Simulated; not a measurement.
# Cl6Al2, r2SCAN: a self-consistent calculation at fixed positions

Program: an electronic-structure code (development build), plane waves with its own PAW datasets. The cell is strained, with displaced atoms. It was generated, and needn't be a real material.

## Input

Lengths are in Å, energies in eV and positions fractional. Keys for the starting density, mixing and convergence are left out.

```yaml
crystal:
  lattice:
    - [2.999714, 5.175689, 0.002869]
    - [2.999365, -5.175488, 0.00308]
    - [1.947154, 0.000186, -5.904205]
  atoms:
    - { symbol: Cl, position: [0.439037, 0.085663, 0.226587] }
    - { symbol: Cl, position: [0.922048, 0.588655, 0.769612] }
    - { symbol: Cl, position: [0.570378, 0.940097, 0.772751] }
    - { symbol: Cl, position: [0.065891, 0.428815, 0.230302] }
    - { symbol: Cl, position: [0.22533, 0.218074, 0.767643] }
    - { symbol: Cl, position: [0.780043, 0.76866, 0.243217] }
    - { symbol: Al, position: [0.164604, 0.834487, 0.00644] }
    - { symbol: Al, position: [0.827866, 0.15112, 0.990731] }
kpoints:
  mp_grid: { grid: [4, 4, 3], shift: [0.5, 0.5, 0.5] }
magnetization:
  spin_polarized: false
scf:
  occupations: { method: methfessel_paxton, width: 0.0637 }
  lower_state_search: "off"
hamiltonian:
  pseudopotentials: { kind: paw }
  xc: r2scan
basis:
  ecutwfc: 500
```

## Result

- Free energy: -7595.8779 eV per cell, -949.4847 eV per atom (its zero depends on the PAW datasets)
- Energy extrapolated to zero smearing: -7595.8779 eV per cell
- Valence electrons: 48
- k-points at the start of the run: 24
- Spin: not polarised

Electrons near each atom are the smooth valence density's integral over a sphere (radii in Å: Cl 1.28, Al 1.40). The spheres may overlap, only waves up to 11 Å⁻¹ are summed, and the values aren't ionic charges.

| Atom | Electrons |
|---|---|
| Cl 1 | 6.28 |
| Cl 2 | 6.26 |
| Cl 3 | 6.31 |
| Cl 4 | 6.27 |
| Cl 5 | 6.28 |
| Cl 6 | 6.27 |
| Al 7 | 2.26 |
| Al 8 | 2.15 |

Long-wave Fourier components of the smooth valence density, as the integral over the cell of the density times exp(-iG·r), in electrons:

| h k l | d, Å | Re | Im |
|---|---|---|---|
| 0 0 1 | 5.906 | 7.59 | -0.03 |
| 1 -1 0 | 5.176 | -3.84 | -1.63 |
| 1 0 0 | 4.992 | 3.08 | 0.66 |
| 0 1 0 | 4.992 | 3.41 | -0.09 |
| 1 0 1 | 4.462 | 2.45 | -0.42 |
| 0 1 1 | 4.462 | 2.41 | 0.71 |
| 1 -1 1 | 3.893 | -1.30 | 0.15 |
| 1 -1 -1 | 3.892 | -1.90 | -0.48 |
| 1 0 -1 | 3.384 | -0.73 | -0.04 |
| 0 1 -1 | 3.384 | 0.27 | -1.12 |
| 0 0 2 | 2.953 | -19.1 | 0.45 |
| 1 1 1 | 2.953 | 0.46 | 0.17 |
| 2 -1 0 | 2.952 | 1.48 | -0.25 |
| 1 -2 0 | 2.951 | -0.50 | -0.16 |

This state isn't known to be the ground state.
